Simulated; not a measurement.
# Cr2F6, a composed functional: a self-consistent calculation at fixed positions

Program: an electronic-structure code (development build), plane waves with its own PAW datasets. The cell matches entry 2102657 of the Crystallography Open Database, at 0.976 times its volume per atom.

## Input

Lengths are in Å, energies in eV and positions fractional. Keys for the starting density, mixing and convergence are left out.

```yaml
crystal:
  lattice:
    - [2.313461, 4.007027, 0.0]
    - [-2.313461, 4.007027, 0.0]
    - [0.0, -2.671351, 4.362466]
  atoms:
    - { symbol: Cr, position: [0.0, 0.0, 0.0] }
    - { symbol: Cr, position: [0.5, 0.5, 0.5] }
    - { symbol: F, position: [0.908, 0.592, 0.75] }
    - { symbol: F, position: [0.25, 0.908, 0.75] }
    - { symbol: F, position: [0.592, 0.25, 0.75] }
    - { symbol: F, position: [0.092, 0.408, 0.25] }
    - { symbol: F, position: [0.75, 0.092, 0.25] }
    - { symbol: F, position: [0.408, 0.75, 0.25] }
kpoints:
  mp_grid: { grid: [3, 3, 3], shift: [0, 0, 0] }
magnetization:
  spin_polarized: false
scf:
  occupations: { method: fermi_dirac }
hamiltonian:
  pseudopotentials: { kind: paw }
  xc:
    exchange: pbe
    correlation: pbe
    exx: { coeff: 0.243, omega: 0.12 }
basis:
  ecutwfc: 420
```

## Result

The hybrid ran on the mesh above. Its free energy and density were then corrected to a 5×5×4 mesh, by adding the change that a PBE run showed between the two meshes.

- Free energy: -11601.4236 eV per cell, -1450.1780 eV per atom (its zero depends on the PAW datasets)
- Valence electrons: 70
- k-points at the start of the run: 6
- Spin: not polarised

Electrons near each atom are the smooth valence density's integral over a sphere (radii in Å: Cr 1.40, F 0.96). The spheres may overlap, only waves up to 11 Å⁻¹ are summed, and the values aren't ionic charges.

| Atom | Electrons |
|---|---|
| Cr 1 | 14.68 |
| Cr 2 | 14.68 |
| F 3 | 6.82 |
| F 4 | 6.82 |
| F 5 | 6.82 |
| F 6 | 6.82 |
| F 7 | 6.82 |
| F 8 | 6.82 |

Long-wave Fourier components of the smooth valence density, as its integral over the cell times exp(-iG·r), in electrons:

| h k l | d, Å | Re | Im |
|---|---|---|---|
| 1 1 0 | 3.417 | 20.8 | 0.00 |
| 0 1 -1 | 3.417 | 20.8 | 0.00 |
| 1 0 -1 | 3.417 | 20.8 | 0.00 |
| 0 1 1 | 2.534 | 15.5 | 0.00 |
| 1 0 1 | 2.534 | 15.5 | 0.00 |
| 1 1 -2 | 2.534 | 15.5 | 0.00 |
| 1 2 -1 | 2.313 | 1.33 | 0.00 |
| 2 1 -1 | 2.313 | 1.33 | 0.00 |
| 1 -1 0 | 2.313 | 1.33 | 0.00 |
| 0 0 2 | 2.181 | -11.6 | 0.00 |
| 1 2 0 | 2.044 | 21.2 | 0.00 |
| 2 1 0 | 2.044 | -21.2 | 0.00 |
| 1 2 -2 | 2.044 | -21.2 | 0.00 |
| 1 -1 1 | 2.044 | 21.2 | 0.00 |

This state isn't known to be the ground state.
